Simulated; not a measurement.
# CsNbO3, a composed functional: a self-consistent calculation at fixed positions

Program: an electronic-structure code (development build), plane waves with its own PAW datasets. The cell is a known structure type with other elements put in, at an estimated volume. It was generated, and needn't be a real material.

## Input

Lengths are in Å, energies in eV and positions fractional. Keys for the starting density, mixing and convergence are left out.

```yaml
crystal:
  lattice:
    - [-3.996107, 0.0, 0.0]
    - [0.0, -2.914495, 2.935339]
    - [0.0, 2.914495, 2.935339]
  atoms:
    - { symbol: Cs, position: [0.0, 0.0, 0.0] }
    - { symbol: Nb, position: [0.5, 0.5206, 0.5206] }
    - { symbol: O, position: [0.0, 0.4644, 0.4644] }
    - { symbol: O, position: [0.5, 0.9632, 0.4906] }
    - { symbol: O, position: [0.5, 0.4906, 0.9632] }
kpoints:
  mp_grid: { grid: [5, 4, 4], shift: [0.5, 0.5, 0.5] }
magnetization:
  spin_polarized: false
scf:
  occupations: { method: gaussian, width: 0.0956 }
  lower_state_search: "off"
hamiltonian:
  pseudopotentials: { kind: paw }
  xc:
    exchange: { pbe: { weight: 1.0, kappa: 1.088, mu: 0.2061 } }
    correlation: lyp
basis:
  ecutwfc: 420
```

## Result

- Free energy: -11910.1999 eV per cell, -2382.0400 eV per atom (its zero depends on the PAW datasets)
- Energy extrapolated to zero smearing: -11910.1999 eV per cell
- Valence electrons: 40
- k-points at the start of the run: 18
- Spin: not polarised

Electrons near each atom are the smooth valence density's integral over a sphere (radii in Å: Cs 1.40, Nb 1.40, O 0.95). The spheres may overlap, only waves up to 11 Å⁻¹ are summed, and the values aren't ionic charges.

| Atom | Electrons |
|---|---|
| Cs 1 | 6.88 |
| Nb 2 | 12.10 |
| O 3 | 5.76 |
| O 4 | 5.78 |
| O 5 | 5.78 |

Long-wave Fourier components of the smooth valence density, as the integral over the cell of the density times exp(-iG·r), in electrons:

| h k l | d, Å | Re | Im |
|---|---|---|---|
| 0 0 1 | 4.136 | -8.88 | 0.90 |
| 0 1 0 | 4.136 | -8.88 | 0.90 |
| 1 0 0 | 3.996 | -8.83 | 0.00 |
| 0 1 1 | 2.935 | 4.64 | -2.37 |
| 0 1 -1 | 2.914 | 4.97 | 0.00 |
| 1 0 1 | 2.874 | 4.84 | -2.59 |
| 1 0 -1 | 2.874 | 4.84 | 2.59 |
| 1 1 0 | 2.874 | 4.84 | -2.59 |
| 1 -1 0 | 2.874 | 4.84 | 2.59 |
| 1 1 1 | 2.366 | 7.27 | 5.11 |
| 1 -1 -1 | 2.366 | 7.27 | -5.11 |
| 1 1 -1 | 2.355 | 7.63 | 0.00 |
| 1 -1 1 | 2.355 | 7.63 | 0.00 |
| 0 0 2 | 2.068 | 13.6 | 2.23 |

This state isn't known to be the ground state.
